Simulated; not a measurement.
# F8S8Hg12As, r2SCAN: a self-consistent calculation at fixed positions

Program: an electronic-structure code (development build), plane waves with its own PAW datasets. The cell is a crystal's, with a point defect. It was generated, and needn't be a real material.

## Input

Lengths are in Å, energies in eV and positions fractional. Keys for the starting density, mixing and convergence are left out.

```yaml
crystal:
  lattice:
    - [-8.158332, -0.091496, 8.09245]
    - [4.098395, -4.16603, 4.111202]
    - [4.141832, 4.161408, 4.063143]
  atoms:
    - { symbol: F, position: [0.002633, 0.000586, 0.076637] }
    - { symbol: F, position: [0.502164, 0.498875, 0.579803] }
    - { symbol: F, position: [0.045384, 0.548748, 0.458535] }
    - { symbol: F, position: [0.542228, 0.042141, 0.9594] }
    - { symbol: F, position: [0.209243, 0.2935, 0.205132] }
    - { symbol: F, position: [0.711319, 0.791391, 0.706021] }
    - { symbol: F, position: [0.254236, 0.66984, 0.748449] }
    - { symbol: F, position: [0.751625, 0.173046, 0.249777] }
    - { symbol: S, position: [5.0e-06, 0.002544, 0.573682] }
    - { symbol: S, position: [0.502851, 0.499359, 0.079123] }
    - { symbol: S, position: [0.283554, 0.78278, 0.214222] }
    - { symbol: S, position: [0.787102, 0.289456, 0.715705] }
    - { symbol: S, position: [0.465992, 0.039883, 0.464586] }
    - { symbol: S, position: [0.965113, 0.53673, 0.966928] }
    - { symbol: S, position: [0.25125, 0.174991, 0.748441] }
    - { symbol: S, position: [0.74927, 0.675033, 0.248737] }
    - { symbol: Hg, position: [0.459543, 0.789676, 0.793327] }
    - { symbol: Hg, position: [0.960048, 0.284325, 0.294755] }
    - { symbol: Hg, position: [0.28568, 0.463259, 0.461827] }
    - { symbol: Hg, position: [0.786201, 0.95995, 0.958074] }
    - { symbol: Hg, position: [0.37583, 0.288832, 0.949601] }
    - { symbol: Hg, position: [0.873434, 0.795918, 0.456915] }
    - { symbol: Hg, position: [0.117643, 0.706149, 0.042725] }
    - { symbol: Hg, position: [0.625234, 0.201297, 0.552722] }
    - { symbol: Hg, position: [0.164603, 0.912949, 0.417353] }
    - { symbol: Hg, position: [0.66099, 0.416436, 0.912273] }
    - { symbol: Hg, position: [0.089628, 0.340428, 0.837658] }
    - { symbol: Hg, position: [0.589566, 0.838309, 0.331904] }
    - { symbol: As, position: [0.931353, 0.470864, 0.669601] }
kpoints:
  mp_grid: { grid: [2, 3, 3], shift: [0.0, 0.0, 0.0] }
magnetization:
  spin_polarized: false
scf:
  occupations: { method: cold, width: 0.2834 }
  lower_state_search: "off"
hamiltonian:
  pseudopotentials: { kind: paw }
  xc: r2scan
total_charge: 1
basis:
  ecutwfc: 500
```

## Result

- Free energy: -184528.6336 eV per cell, -6363.0563 eV per atom (its zero depends on the PAW datasets)
- Energy extrapolated to zero smearing: -184528.6336 eV per cell
- Valence electrons: 358
- k-points at the start of the run: 10
- Spin: not polarised

Electrons near each atom are the smooth valence density's integral over a sphere (radii in Å: F 0.96, S 1.32, Hg 1.40, As 1.40). The spheres may overlap, only waves up to 11 Å⁻¹ are summed, and the values aren't ionic charges.

| Atom | Electrons |
|---|---|
| F 1 | 6.65 |
| F 2 | 6.64 |
| F 3 | 6.73 |
| F 4 | 6.65 |
| F 5 | 6.64 |
| F 6 | 6.65 |
| F 7 | 6.65 |
| F 8 | 6.64 |
| S 9 | 5.42 |
| S 10 | 5.34 |
| S 11 | 5.37 |
| S 12 | 5.74 |
| S 13 | 5.37 |
| S 14 | 5.61 |
| S 15 | 5.42 |
| S 16 | 5.40 |
| Hg 17 | 18.48 |
| Hg 18 | 18.54 |
| Hg 19 | 18.52 |
| Hg 20 | 18.49 |
| Hg 21 | 18.55 |
| Hg 22 | 18.75 |
| Hg 23 | 18.59 |
| Hg 24 | 18.57 |
| Hg 25 | 18.54 |
| Hg 26 | 18.55 |
| Hg 27 | 18.90 |
| Hg 28 | 18.55 |
| As 29 | 15.00 |

Long-wave Fourier components of the smooth valence density, as its integral over the cell times exp(-iG·r), in electrons:

| h k l | d, Å | Re | Im |
|---|---|---|---|
| 1 0 0 | 11.490 | 13.1 | 6.52 |
| 0 1 0 | 6.769 | -12.2 | -1.77 |
| 0 0 1 | 6.763 | -6.37 | 14.2 |
| 1 0 -1 | 5.873 | -3.07 | 20.2 |
| 1 1 0 | 5.853 | -12.1 | 27.0 |
| 1 -1 0 | 5.811 | -12.5 | 28.3 |
| 0 1 1 | 5.803 | 9.13 | -42.2 |
| 1 0 1 | 5.784 | -11.0 | -25.5 |
| 2 0 0 | 5.745 | 7.81 | -25.4 |
| 1 -1 -1 | 5.197 | 2.12 | 11.2 |
| 1 1 1 | 5.163 | 8.04 | -6.12 |
| 2 0 -1 | 4.417 | 7.69 | -11.7 |
| 2 1 0 | 4.397 | -5.63 | -9.37 |
| 2 -1 0 | 4.362 | -9.58 | -6.19 |

This state isn't known to be the ground state.
